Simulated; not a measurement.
# Nb4Cr8, r2SCAN: a self-consistent calculation at fixed positions

Program: an electronic-structure code (development build), plane waves with its own PAW datasets. The cell is strained, with displaced atoms. It was generated, and needn't be a real material.

## Input

Lengths are in Å, energies in eV and positions fractional. Keys for the starting density, mixing and convergence are left out.

```yaml
crystal:
  lattice:
    - [-3.518546, 0.06679, 3.613887]
    - [3.538291, -0.012286, 3.633632]
    - [-0.079076, 7.095462, 0.054503]
  atoms:
    - { symbol: Nb, position: [0.99098, 0.987799, 0.992363] }
    - { symbol: Nb, position: [0.495127, 0.488921, 0.498641] }
    - { symbol: Nb, position: [0.005567, 0.487785, 0.250389] }
    - { symbol: Nb, position: [0.48447, 0.005275, 0.749438] }
    - { symbol: Cr, position: [0.989108, 0.258445, 0.620801] }
    - { symbol: Cr, position: [0.52452, 0.747681, 0.128467] }
    - { symbol: Cr, position: [0.247881, 0.500191, 0.869841] }
    - { symbol: Cr, position: [0.761276, 6.2e-05, 0.366722] }
    - { symbol: Cr, position: [0.258643, 0.003438, 0.370839] }
    - { symbol: Cr, position: [0.7527, 0.490684, 0.873431] }
    - { symbol: Cr, position: [0.992699, 0.751004, 0.630474] }
    - { symbol: Cr, position: [0.504706, 0.255283, 0.125446] }
kpoints:
  mp_grid: { grid: [4, 4, 3], shift: [0.0, 0.0, 0.0] }
magnetization:
  spin_polarized: false
scf:
  occupations: { method: gaussian, width: 0.0465 }
  lower_state_search: "off"
hamiltonian:
  pseudopotentials: { kind: paw }
  xc: r2scan
basis:
  ecutwfc: 500
```

## Result

- Free energy: -45313.1148 eV per cell, -3776.0929 eV per atom (its zero depends on the PAW datasets)
- Energy extrapolated to zero smearing: -45313.1091 eV per cell
- Valence electrons: 164
- k-points at the start of the run: 26
- Spin: not polarised

Electrons near each atom are the smooth valence density's integral over a sphere (radii in Å: Nb 1.40, Cr 1.40). The spheres may overlap, only waves up to 11 Å⁻¹ are summed, and the values aren't ionic charges.

| Atom | Electrons |
|---|---|
| Nb 1 | 11.18 |
| Nb 2 | 11.17 |
| Nb 3 | 11.17 |
| Nb 4 | 11.16 |
| Cr 5 | 13.72 |
| Cr 6 | 13.68 |
| Cr 7 | 13.65 |
| Cr 8 | 13.69 |
| Cr 9 | 13.66 |
| Cr 10 | 13.75 |
| Cr 11 | 13.66 |
| Cr 12 | 13.70 |

Long-wave Fourier components of the smooth valence density, as its integral over the cell times exp(-iG·r), in electrons:

| h k l | d, Å | Re | Im |
|---|---|---|---|
| 0 0 1 | 7.093 | 0.11 | -0.02 |
| 0 1 0 | 5.070 | -1.10 | -1.98 |
| 1 0 0 | 5.041 | 0.70 | 2.48 |
| 1 0 1 | 4.162 | -11.7 | 16.1 |
| 0 1 -1 | 4.135 | -12.2 | 15.4 |
| 0 1 1 | 4.114 | -13.2 | -12.7 |
| 1 0 -1 | 4.058 | -14.6 | -12.7 |
| 1 1 0 | 3.623 | -0.89 | 1.14 |
| 0 0 2 | 3.547 | -3.23 | 0.84 |
| 1 -1 0 | 3.528 | 0.63 | -0.82 |
| 1 1 1 | 3.247 | -0.46 | 1.80 |
| 1 1 -1 | 3.207 | 0.26 | 0.00 |
| 1 -1 1 | 3.187 | 3.09 | -2.69 |
| 1 -1 -1 | 3.131 | -1.33 | 1.84 |

This state isn't known to be the ground state.
